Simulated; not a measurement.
# O6Te2In2, r2SCAN: a self-consistent calculation at fixed positions

Program: an electronic-structure code (development build), plane waves with its own PAW datasets. The cell is a known structure type with other elements put in, then strained and with its atoms displaced. It was generated, and needn't be a real material.

## Input

Lengths are in Å, energies in eV and positions fractional. Keys for the starting density, mixing and convergence are left out.

```yaml
crystal:
  lattice:
    - [1.78689, 3.146791, 0.049718]
    - [-1.790846, 3.149075, -0.020856]
    - [0.256687, 0.060609, 12.474329]
  atoms:
    - { symbol: O, position: [0.339252, 0.333886, 0.089974] }
    - { symbol: O, position: [0.673655, 0.638516, 0.588533] }
    - { symbol: O, position: [0.328402, 0.350687, 0.41231] }
    - { symbol: O, position: [0.659124, 0.654992, 0.910069] }
    - { symbol: O, position: [0.001592, 0.995071, 0.246518] }
    - { symbol: O, position: [0.982137, 0.021361, 0.747828] }
    - { symbol: Te, position: [0.349414, 0.328323, 0.24553] }
    - { symbol: Te, position: [0.683885, 0.667738, 0.747834] }
    - { symbol: In, position: [0.003841, 0.017199, 0.998975] }
    - { symbol: In, position: [0.013412, 0.988914, 0.503217] }
kpoints:
  mp_grid: { grid: [6, 6, 2], shift: [0.5, 0.0, 0.0] }
magnetization:
  spin_polarized: false
scf:
  occupations: { method: fermi_dirac, width: 0.017 }
  lower_state_search: "off"
hamiltonian:
  pseudopotentials: { kind: paw }
  xc: r2scan
basis:
  ecutwfc: 500
```

## Result

- Free energy: -28616.3624 eV per cell, -2861.6362 eV per atom (its zero depends on the PAW datasets)
- Energy extrapolated to zero smearing: -28616.3604 eV per cell
- Valence electrons: 94
- k-points at the start of the run: 36
- Spin: not polarised

Electrons near each atom are the smooth valence density's integral over a sphere (radii in Å: O 0.95, Te 1.40, In 1.40). The spheres may overlap, only waves up to 11 Å⁻¹ are summed, and the values aren't ionic charges.

| Atom | Electrons |
|---|---|
| O 1 | 5.74 |
| O 2 | 5.72 |
| O 3 | 5.67 |
| O 4 | 5.70 |
| O 5 | 5.78 |
| O 6 | 5.79 |
| Te 7 | 14.49 |
| Te 8 | 14.50 |
| In 9 | 11.28 |
| In 10 | 11.27 |

Long-wave Fourier components of the smooth valence density, as its integral over the cell times exp(-iG·r), in electrons:

| h k l | d, Å | Re | Im |
|---|---|---|---|
| 0 0 1 | 12.466 | 0.20 | 0.36 |
| 0 0 2 | 6.233 | -6.42 | -1.82 |
| 0 0 3 | 4.155 | -0.95 | 0.68 |
| 1 1 0 | 3.148 | 7.07 | -0.49 |
| 0 0 4 | 3.117 | 32.3 | 1.86 |
| 0 1 0 | 3.111 | 4.74 | -1.23 |
| 1 0 0 | 3.107 | 5.91 | 0.58 |
| 1 1 1 | 3.059 | 24.8 | -1.60 |
| 1 1 -1 | 3.045 | -25.1 | 0.38 |
| 1 0 1 | 3.043 | -25.5 | 1.95 |
| 0 1 -1 | 3.040 | 24.2 | -1.31 |
| 0 1 1 | 2.997 | -22.6 | -1.92 |
| 1 0 -1 | 2.987 | 24.1 | -1.74 |
| 1 0 2 | 2.826 | 10.6 | -2.31 |

This state isn't known to be the ground state.
